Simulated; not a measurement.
# PbRb2Cl6, HSE06: a self-consistent calculation at fixed positions

Program: an electronic-structure code (development build), plane waves with its own PAW datasets. The cell is strained, with displaced atoms. It was generated, and needn't be a real material.

## Input

Lengths are in Å, energies in eV and positions fractional. Keys for the starting density, mixing and convergence are left out.

```yaml
crystal:
  lattice:
    - [0.053767, 4.971491, 5.039408]
    - [5.138786, 0.150846, 4.942329]
    - [5.303418, 5.039044, -0.013787]
  atoms:
    - { symbol: Pb, position: [0.021185, 0.969181, 0.01336] }
    - { symbol: Rb, position: [0.245376, 0.233716, 0.261194] }
    - { symbol: Rb, position: [0.729153, 0.746779, 0.763043] }
    - { symbol: Cl, position: [0.737508, 0.253955, 0.235125] }
    - { symbol: Cl, position: [0.268425, 0.746966, 0.221433] }
    - { symbol: Cl, position: [0.256124, 0.708267, 0.761279] }
    - { symbol: Cl, position: [0.781435, 0.25413, 0.772742] }
    - { symbol: Cl, position: [0.246094, 0.24886, 0.766887] }
    - { symbol: Cl, position: [0.767958, 0.728049, 0.23285] }
kpoints:
  mp_grid: { grid: [2, 2, 2], shift: [0, 0, 0] }
magnetization:
  spin_polarized: false
scf:
  occupations: { method: fermi_dirac, width: 0.0598 }
hamiltonian:
  pseudopotentials: { kind: paw }
  xc: hse06
basis:
  ecutwfc: 420
```

## Result

The hybrid ran on the mesh above. Its free energy and density were then corrected to a 3×3×3 mesh, by adding the change that a PBE run showed between the two meshes.

- Free energy: -24941.7219 eV per cell, -2771.3024 eV per atom (its zero depends on the PAW datasets)
- Valence electrons: 74
- k-points at the start of the run: 8
- Spin: not polarised

Electrons near each atom are the smooth valence density's integral over a sphere (radii in Å: Pb 1.40, Rb 1.40, Cl 1.28). The spheres may overlap, only waves up to 11 Å⁻¹ are summed, and the values aren't ionic charges.

| Atom | Electrons |
|---|---|
| Pb 1 | 12.13 |
| Rb 2 | 7.44 |
| Rb 3 | 7.45 |
| Cl 4 | 6.23 |
| Cl 5 | 6.32 |
| Cl 6 | 6.21 |
| Cl 7 | 6.26 |
| Cl 8 | 6.24 |
| Cl 9 | 6.24 |

Long-wave Fourier components of the smooth valence density, as the integral over the cell of the density times exp(-iG·r), in electrons:

| h k l | d, Å | Re | Im |
|---|---|---|---|
| 0 0 1 | 5.905 | 15.6 | -0.81 |
| 1 1 1 | 5.890 | 12.8 | -0.66 |
| 1 0 0 | 5.806 | 11.1 | -1.64 |
| 0 1 0 | 5.658 | 8.86 | 1.81 |
| 0 1 1 | 5.190 | 8.35 | 0.89 |
| 1 1 0 | 4.996 | 8.44 | -1.71 |
| 1 0 1 | 4.926 | 8.79 | -0.98 |
| 1 1 2 | 3.653 | 10.8 | -1.23 |
| 1 0 -1 | 3.640 | 9.80 | -0.02 |
| 1 2 1 | 3.560 | 9.75 | -1.63 |
| 2 1 1 | 3.539 | 10.3 | 4.13 |
| 1 -1 0 | 3.498 | 9.41 | -1.42 |
| 0 1 -1 | 3.478 | 9.25 | 4.14 |
| 0 1 2 | 3.156 | 11.7 | 0.47 |

This state isn't known to be the ground state.
